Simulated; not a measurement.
# O7I2P2As, PBE with spin-orbit coupling: a self-consistent calculation at fixed positions

Program: an electronic-structure code (development build), plane waves with its own PAW datasets. The cell is a crystal's, with a point defect. It was generated, and needn't be a real material.

## Input

Lengths are in Å, energies in eV and positions fractional. Keys for the starting density, mixing and convergence are left out.

```yaml
crystal:
  lattice:
    - [3.842179, 4.919663, -0.020308]
    - [3.84334, -4.920573, 0.000621]
    - [1.312561, 0.010903, -5.16161]
  atoms:
    - { symbol: O, position: [0.012312, 0.029856, 0.00083] }
    - { symbol: O, position: [0.388316, 0.07039, 0.32034] }
    - { symbol: O, position: [0.920818, 0.584968, 0.695317] }
    - { symbol: O, position: [0.606299, 0.915197, 0.71408] }
    - { symbol: O, position: [0.073402, 0.433598, 0.259803] }
    - { symbol: I, position: [0.31804, 0.737438, 0.48831] }
    - { symbol: I, position: [0.679715, 0.325922, 0.513075] }
    - { symbol: P, position: [0.206405, 0.229567, 0.10762] }
    - { symbol: P, position: [0.790736, 0.750738, 0.899271] }
    - { symbol: O, position: [0.431263, 0.407203, 0.743921] }
    - { symbol: O, position: [0.603111, 0.614865, 0.197682] }
    - { symbol: As, position: [0.890839, 0.384859, 0.058352] }
kpoints:
  mp_grid: { grid: [3, 3, 4], shift: [0.0, 0.5, 0.0] }
magnetization:
  noncollinear: true
  spin_orbit: true
scf:
  occupations: { method: fermi_dirac, width: 0.0238 }
hamiltonian:
  pseudopotentials: { kind: paw_fr }
  xc: pbe
basis:
  ecutwfc: 420
```

## Result

- Free energy: -25353.3332 eV per cell, -2112.7778 eV per atom (its zero depends on the PAW datasets)
- Energy extrapolated to zero smearing: -25353.3270 eV per cell
- Valence electrons: 101
- k-points at the start of the run: 19
- Spin: spinor wavefunctions, with every site's spin moment under 0.01 μB

Electrons near each atom are the smooth valence density's integral over a sphere (radii in Å: O 0.95, I 1.40, P 1.39, As 1.40). The spheres may overlap, only waves up to 11 Å⁻¹ are summed, and the values aren't ionic charges.

| Atom | Electrons |
|---|---|
| O 1 | 5.59 |
| O 2 | 5.54 |
| O 3 | 5.63 |
| O 4 | 5.44 |
| O 5 | 5.79 |
| I 6 | 14.93 |
| I 7 | 15.08 |
| P 8 | 5.05 |
| P 9 | 5.10 |
| O 10 | 5.53 |
| O 11 | 5.58 |
| As 12 | 14.90 |

Long-wave Fourier components of the smooth valence density, as its integral over the cell times exp(-iG·r), in electrons:

| h k l | d, Å | Re | Im |
|---|---|---|---|
| 0 1 0 | 5.940 | -20.4 | -6.47 |
| 1 0 0 | 5.933 | -2.87 | 8.91 |
| 0 0 1 | 5.158 | -8.90 | -4.16 |
| 1 -1 0 | 4.920 | -20.5 | -4.15 |
| 1 0 1 | 4.349 | 17.3 | 2.99 |
| 0 1 1 | 4.339 | -5.82 | -6.18 |
| 1 1 0 | 3.722 | 5.48 | -17.9 |
| 1 -1 1 | 3.568 | 20.4 | 11.4 |
| 0 1 -1 | 3.564 | 7.66 | -10.7 |
| 1 0 -1 | 3.555 | 29.5 | 11.8 |
| 1 -1 -1 | 3.553 | 16.3 | 1.38 |
| 1 1 1 | 3.454 | -31.3 | -6.43 |
| 1 -2 0 | 3.003 | 22.0 | 1.00 |
| 2 -1 0 | 3.000 | 4.12 | -1.17 |

This state isn't known to be the ground state.
